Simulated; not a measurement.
# K2Cl2O4, PBE: a self-consistent calculation at fixed positions

Program: an electronic-structure code (development build), plane waves with its own PAW datasets. The cell is strained, with displaced atoms. It was generated, and needn't be a real material.

## Input

Lengths are in Å, energies in eV and positions fractional. Keys for the starting density, mixing and convergence are left out.

```yaml
crystal:
  lattice:
    - [2.928554, 3.172935, 0.045435]
    - [2.944975, -3.18875, -0.076008]
    - [0.036697, -0.140396, -7.377028]
  atoms:
    - { symbol: K, position: [0.988438, 0.995289, 0.990473] }
    - { symbol: K, position: [0.010401, 0.984605, 0.499562] }
    - { symbol: Cl, position: [0.478715, 0.543832, 0.744245] }
    - { symbol: Cl, position: [0.521775, 0.457268, 0.249466] }
    - { symbol: O, position: [0.11361, 0.477431, 0.761509] }
    - { symbol: O, position: [0.889838, 0.518186, 0.25858] }
    - { symbol: O, position: [0.4695, 0.121438, 0.243969] }
    - { symbol: O, position: [0.552386, 0.860568, 0.757318] }
kpoints:
  mp_grid: { grid: [4, 4, 3], shift: [0.0, 0.0, 0.5] }
magnetization:
  spin_polarized: false
scf:
  occupations: { method: fermi_dirac }
  lower_state_search: "off"
hamiltonian:
  pseudopotentials: { kind: paw }
  xc: pbe
basis:
  ecutwfc: 420
```

## Result

- Free energy: -7498.5580 eV per cell, -937.3198 eV per atom (its zero depends on the PAW datasets)
- Energy extrapolated to zero smearing: -7498.5580 eV per cell
- Valence electrons: 56
- k-points at the start of the run: 26
- Spin: not polarised

Electrons near each atom are the smooth valence density's integral over a sphere (radii in Å: K 1.40, Cl 1.28, O 0.95). The spheres may overlap, only waves up to 11 Å⁻¹ are summed, and the values aren't ionic charges.

| Atom | Electrons |
|---|---|
| K 1 | 7.86 |
| K 2 | 7.85 |
| Cl 3 | 8.16 |
| Cl 4 | 7.80 |
| O 5 | 5.77 |
| O 6 | 5.75 |
| O 7 | 5.95 |
| O 8 | 6.09 |

Long-wave Fourier components of the smooth valence density, as its integral over the cell times exp(-iG·r), in electrons:

| h k l | d, Å | Re | Im |
|---|---|---|---|
| 0 0 1 | 7.373 | 0.39 | 0.43 |
| 0 1 0 | 4.325 | 0.46 | 1.09 |
| 1 0 0 | 4.304 | 1.54 | 0.67 |
| 0 1 1 | 3.786 | -7.77 | -0.55 |
| 1 0 -1 | 3.747 | -5.09 | 0.04 |
| 1 0 1 | 3.687 | 4.65 | 0.91 |
| 0 0 2 | 3.686 | -16.1 | 1.75 |
| 0 1 -1 | 3.678 | 8.40 | -0.41 |
| 1 -1 0 | 3.179 | 6.59 | 0.08 |
| 1 -1 -1 | 2.961 | 16.3 | 0.01 |
| 1 1 0 | 2.937 | 1.35 | 0.73 |
| 1 -1 1 | 2.880 | -16.5 | 2.79 |
| 0 1 2 | 2.853 | 17.4 | 0.17 |
| 1 0 -2 | 2.825 | 17.2 | -2.10 |

This state isn't known to be the ground state.
